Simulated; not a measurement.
# LiRb2F6Ga, HSE06: a self-consistent calculation at fixed positions

Program: an electronic-structure code (development build), plane waves with its own PAW datasets. The cell is a known structure type with other elements put in, at an estimated volume. It was generated, and needn't be a real material.

## Input

Lengths are in Å, energies in eV and positions fractional. Keys for the starting density, mixing and convergence are left out.

```yaml
crystal:
  lattice:
    - [3.130216, 5.42169, 0.0]
    - [-3.130216, 5.42169, 0.0]
    - [0.0, 0.0, 5.095304]
  atoms:
    - { symbol: Li, position: [0.0, 0.0, 0.5] }
    - { symbol: Rb, position: [0.3333, 0.3333, 0.2699] }
    - { symbol: Rb, position: [0.6666, 0.6667, 0.7301] }
    - { symbol: F, position: [0.1388, 0.1392, 0.7618] }
    - { symbol: F, position: [0.722, 0.1388, 0.7618] }
    - { symbol: F, position: [0.1392, 0.722, 0.7618] }
    - { symbol: F, position: [0.278, 0.8608, 0.2382] }
    - { symbol: F, position: [0.8608, 0.8612, 0.2382] }
    - { symbol: F, position: [0.8612, 0.278, 0.2382] }
    - { symbol: Ga, position: [0.0, 0.0, 0.0] }
kpoints:
  mp_grid: { grid: [2, 2, 2], shift: [0, 0, 0] }
magnetization:
  spin_polarized: false
scf:
  occupations: { method: fermi_dirac }
hamiltonian:
  pseudopotentials: { kind: paw }
  xc: hse06
basis:
  ecutwfc: 420
```

## Result

The hybrid ran on the mesh above. Its free energy and density were then corrected to a 4×4×4 mesh, by adding the change that a PBE run showed between the two meshes.

- Free energy: -15388.5042 eV per cell, -1538.8504 eV per atom (its zero depends on the PAW datasets)
- Valence electrons: 76
- k-points at the start of the run: 6
- Spin: not polarised

Electrons near each atom are the smooth valence density's integral over a sphere (radii in Å: Li 1.40, Rb 1.40, F 0.96, Ga 1.40). The spheres may overlap, only waves up to 11 Å⁻¹ are summed, and the values aren't ionic charges.

| Atom | Electrons |
|---|---|
| Li 1 | 3.68 |
| Rb 2 | 7.43 |
| Rb 3 | 7.43 |
| F 4 | 6.75 |
| F 5 | 6.75 |
| F 6 | 6.75 |
| F 7 | 6.75 |
| F 8 | 6.75 |
| F 9 | 6.75 |
| Ga 10 | 12.92 |

Long-wave Fourier components of the smooth valence density, as the integral over the cell of the density times exp(-iG·r), in electrons:

| h k l | d, Å | Re | Im |
|---|---|---|---|
| 0 1 0 | 5.422 | 21.4 | 0.00 |
| 1 1 0 | 5.422 | 21.4 | 0.00 |
| 1 0 0 | 5.422 | 21.4 | 0.00 |
| 0 0 1 | 5.095 | 9.84 | 0.00 |
| 0 1 1 | 3.713 | 7.02 | 0.00 |
| 0 1 -1 | 3.713 | 11.7 | 0.00 |
| 1 0 1 | 3.713 | 7.02 | 0.00 |
| 1 0 -1 | 3.713 | 11.7 | 0.00 |
| 1 1 1 | 3.713 | 11.7 | 0.00 |
| 1 1 -1 | 3.713 | 7.02 | 0.00 |
| 1 2 0 | 3.130 | 11.5 | 0.06 |
| 1 -1 0 | 3.130 | 11.5 | 0.06 |
| 2 1 0 | 3.130 | 11.5 | -0.05 |
| 0 2 0 | 2.711 | -6.86 | 0.00 |

This state isn't known to be the ground state.
